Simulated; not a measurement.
# NaZn4As3, r2SCAN: a self-consistent calculation at fixed positions

Program: an electronic-structure code (development build), plane waves with its own PAW datasets. The cell is strained, with displaced atoms. It was generated, and needn't be a real material.

## Input

Lengths are in Å, energies in eV and positions fractional. Keys for the starting density, mixing and convergence are left out.

```yaml
crystal:
  lattice:
    - [2.047657, 3.568327, -0.001714]
    - [-2.044911, 3.566741, 0.001765]
    - [-0.010056, -2.378278, 10.771159]
  atoms:
    - { symbol: Na, position: [0.503697, 0.456315, 0.474656] }
    - { symbol: Zn, position: [0.016535, 0.122727, 0.284524] }
    - { symbol: Zn, position: [0.869126, 0.85804, 0.729851] }
    - { symbol: Zn, position: [0.288049, 0.287648, 0.8902] }
    - { symbol: Zn, position: [0.673058, 0.727359, 0.089109] }
    - { symbol: As, position: [0.260299, 0.231591, 0.672466] }
    - { symbol: As, position: [0.849689, 0.716439, 0.298209] }
    - { symbol: As, position: [0.015661, 0.987633, 0.002813] }
kpoints:
  mp_grid: { grid: [5, 5, 2], shift: [0.0, 0.5, 0.0] }
magnetization:
  spin_polarized: false
scf:
  occupations: { method: fermi_dirac }
  lower_state_search: "off"
hamiltonian:
  pseudopotentials: { kind: paw }
  xc: r2scan
basis:
  ecutwfc: 500
```

## Result

- Free energy: -29386.0696 eV per cell, -3673.2587 eV per atom (its zero depends on the PAW datasets)
- Energy extrapolated to zero smearing: -29386.0648 eV per cell
- Valence electrons: 102
- k-points at the start of the run: 26
- Spin: not polarised

Electrons near each atom are the smooth valence density's integral over a sphere (radii in Å: Na 1.40, Zn 1.40, As 1.40). The spheres may overlap, only waves up to 11 Å⁻¹ are summed, and the values aren't ionic charges.

| Atom | Electrons |
|---|---|
| Na 1 | 8.26 |
| Zn 2 | 11.66 |
| Zn 3 | 11.46 |
| Zn 4 | 11.26 |
| Zn 5 | 11.43 |
| As 6 | 14.41 |
| As 7 | 14.63 |
| As 8 | 14.26 |

Long-wave Fourier components of the smooth valence density, as its integral over the cell times exp(-iG·r), in electrons:

| h k l | d, Å | Re | Im |
|---|---|---|---|
| 0 0 1 | 10.771 | 9.58 | -1.23 |
| 0 0 2 | 5.386 | -10.8 | 1.24 |
| 0 0 3 | 3.590 | 28.7 | -0.49 |
| 1 1 -1 | 3.546 | 15.3 | 5.53 |
| 1 0 0 | 3.529 | 18.7 | 1.87 |
| 0 1 0 | 3.528 | 12.1 | -0.26 |
| 1 1 0 | 3.484 | -14.3 | 6.32 |
| 1 0 -1 | 3.470 | -12.3 | 8.31 |
| 0 1 -1 | 3.465 | -4.13 | 3.07 |
| 1 1 -2 | 3.264 | 29.6 | -12.0 |
| 0 1 1 | 3.251 | 28.9 | 8.51 |
| 1 0 1 | 3.249 | 28.1 | -6.82 |
| 1 1 1 | 3.123 | -16.5 | -12.8 |
| 1 0 -2 | 3.114 | -19.7 | -10.8 |

This state isn't known to be the ground state.
